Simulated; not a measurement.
# Rh4Sb12, PBE: a self-consistent calculation at fixed positions

Program: an electronic-structure code (development build), plane waves with its own PAW datasets. The cell is a slab in vacuum. It was generated, and needn't be a real material.

## Input

Lengths are in Å, energies in eV and positions fractional. Keys for the starting density, mixing and convergence are left out.

```yaml
crystal:
  lattice:
    - [7.820944, 0.0, 0.0]
    - [-2.589061, 7.357313, 0.0]
    - [0.0, 0.0, 17.669767]
  atoms:
    - { symbol: Rh, position: [0.266507, 0.244634, 0.20724] }
    - { symbol: Rh, position: [0.072149, 0.46518, 0.021452] }
    - { symbol: Rh, position: [0.816144, 0.666561, 0.205634] }
    - { symbol: Rh, position: [0.580023, 0.974758, 0.03547] }
    - { symbol: Sb, position: [0.935225, 0.051133, 0.208276] }
    - { symbol: Sb, position: [0.789862, 0.208652, 0.321089] }
    - { symbol: Sb, position: [0.635016, 0.335917, 0.224021] }
    - { symbol: Sb, position: [0.81624, 0.198892, 0.092406] }
    - { symbol: Sb, position: [0.35522, 0.93583, 0.159108] }
    - { symbol: Sb, position: [0.454169, 0.739429, 0.275385] }
    - { symbol: Sb, position: [0.187798, 0.464468, 0.251576] }
    - { symbol: Sb, position: [0.054054, 0.649162, 0.127332] }
    - { symbol: Sb, position: [0.341815, 0.350195, 0.064923] }
    - { symbol: Sb, position: [0.645798, 0.722795, 0.065756] }
    - { symbol: Sb, position: [0.234917, 0.049873, 0.339757] }
    - { symbol: Sb, position: [0.939255, 0.722087, 0.32513] }
kpoints:
  mp_grid: { grid: [3, 3, 1], shift: [0.5, 0.0, 0.0] }
magnetization:
  spin_polarized: false
scf:
  occupations: { method: fermi_dirac }
  lower_state_search: "off"
hamiltonian:
  pseudopotentials: { kind: paw }
  xc: pbe
basis:
  ecutwfc: 420
```

## Result

- Free energy: -103416.4340 eV per cell, -6463.5271 eV per atom (its zero depends on the PAW datasets)
- Energy extrapolated to zero smearing: -103416.2530 eV per cell
- Valence electrons: 248
- k-points at the start of the run: 5
- Spin: not polarised

Electrons near each atom are the smooth valence density's integral over a sphere (radii in Å: Rh 1.40, Sb 1.40). The spheres may overlap, only waves up to 11 Å⁻¹ are summed, and the values aren't ionic charges.

| Atom | Electrons |
|---|---|
| Rh 1 | 16.81 |
| Rh 2 | 16.22 |
| Rh 3 | 16.69 |
| Rh 4 | 16.55 |
| Sb 5 | 13.26 |
| Sb 6 | 13.19 |
| Sb 7 | 13.31 |
| Sb 8 | 13.34 |
| Sb 9 | 13.13 |
| Sb 10 | 13.15 |
| Sb 11 | 13.64 |
| Sb 12 | 13.42 |
| Sb 13 | 13.01 |
| Sb 14 | 13.23 |
| Sb 15 | 13.00 |
| Sb 16 | 13.22 |

Long-wave Fourier components of the smooth valence density, as its integral over the cell times exp(-iG·r), in electrons:

| h k l | d, Å | Re | Im |
|---|---|---|---|
| 0 0 1 | 17.670 | 82.2 | -178 |
| 0 0 2 | 8.835 | -54.3 | -59.7 |
| 1 0 0 | 7.378 | 12.2 | -0.09 |
| 0 1 0 | 7.357 | -2.91 | -6.57 |
| 1 0 1 | 6.808 | -9.68 | -8.68 |
| 1 0 -1 | 6.808 | -5.13 | 17.1 |
| 0 1 1 | 6.792 | -15.8 | -3.34 |
| 0 1 -1 | 6.792 | -7.11 | -2.15 |
| 1 -1 0 | 6.374 | -9.84 | 9.78 |
| 1 -1 1 | 5.996 | -20.3 | 23.7 |
| 1 -1 -1 | 5.996 | -5.03 | 29.7 |
| 0 0 3 | 5.890 | 16.6 | 5.75 |
| 1 0 2 | 5.663 | -9.61 | 13.5 |
| 1 0 -2 | 5.663 | -15.3 | -0.46 |

This state isn't known to be the ground state.
